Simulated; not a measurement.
# PdSe2, PBE: a self-consistent calculation at fixed positions

Program: an electronic-structure code (development build), plane waves with its own PAW datasets. The cell is disordered. It was generated, and needn't be a real material.

## Input

Lengths are in Å, energies in eV and positions fractional. Keys for the starting density, mixing and convergence are left out.

```yaml
crystal:
  lattice:
    - [3.608197, 0.313772, -0.322304]
    - [-0.179678, 4.864944, -0.107488]
    - [0.070892, 0.278862, 4.018796]
  atoms:
    - { symbol: Pd, position: [0.66116, 0.17061, 0.772038] }
    - { symbol: Se, position: [0.143012, 0.346966, 0.259659] }
    - { symbol: Se, position: [0.200949, 0.717107, 0.739556] }
kpoints:
  mp_grid: { grid: [5, 4, 5], shift: [0.0, 0.0, 0.0] }
magnetization:
  spin_polarized: false
scf:
  occupations: { method: fermi_dirac }
  lower_state_search: "off"
hamiltonian:
  pseudopotentials: { kind: paw }
  xc: pbe
basis:
  ecutwfc: 420
```

## Result

- Free energy: -17910.4410 eV per cell, -5970.1470 eV per atom (its zero depends on the PAW datasets)
- Energy extrapolated to zero smearing: -17910.4088 eV per cell
- Valence electrons: 50
- k-points at the start of the run: 51
- Spin: not polarised

Electrons near each atom are the smooth valence density's integral over a sphere (radii in Å: Pd 1.40, Se 1.40). The spheres may overlap, only waves up to 11 Å⁻¹ are summed, and the values aren't ionic charges.

| Atom | Electrons |
|---|---|
| Pd 1 | 16.99 |
| Se 2 | 14.75 |
| Se 3 | 14.70 |

Long-wave Fourier components of the smooth valence density, as the integral over the cell of the density times exp(-iG·r), in electrons:

| h k l | d, Å | Re | Im |
|---|---|---|---|
| 0 1 0 | 4.857 | -3.27 | -11.0 |
| 0 0 1 | 4.016 | 0.34 | 13.8 |
| 1 0 0 | 3.623 | 4.08 | -9.55 |
| 0 1 1 | 3.174 | -8.20 | 8.21 |
| 0 1 -1 | 3.022 | 10.6 | -11.1 |
| 1 1 0 | 2.983 | 4.29 | 14.7 |
| 1 -1 0 | 2.831 | -18.4 | 8.22 |
| 1 0 -1 | 2.785 | 6.05 | 11.4 |
| 1 0 1 | 2.604 | -8.26 | -6.22 |
| 0 2 0 | 2.428 | -16.9 | -3.09 |
| 1 1 -1 | 2.424 | 14.0 | -21.0 |
| 1 -1 -1 | 2.408 | -11.1 | 20.5 |
| 1 1 1 | 2.367 | -12.3 | 22.2 |
| 1 -1 1 | 2.229 | 8.81 | -20.0 |

This state isn't known to be the ground state.
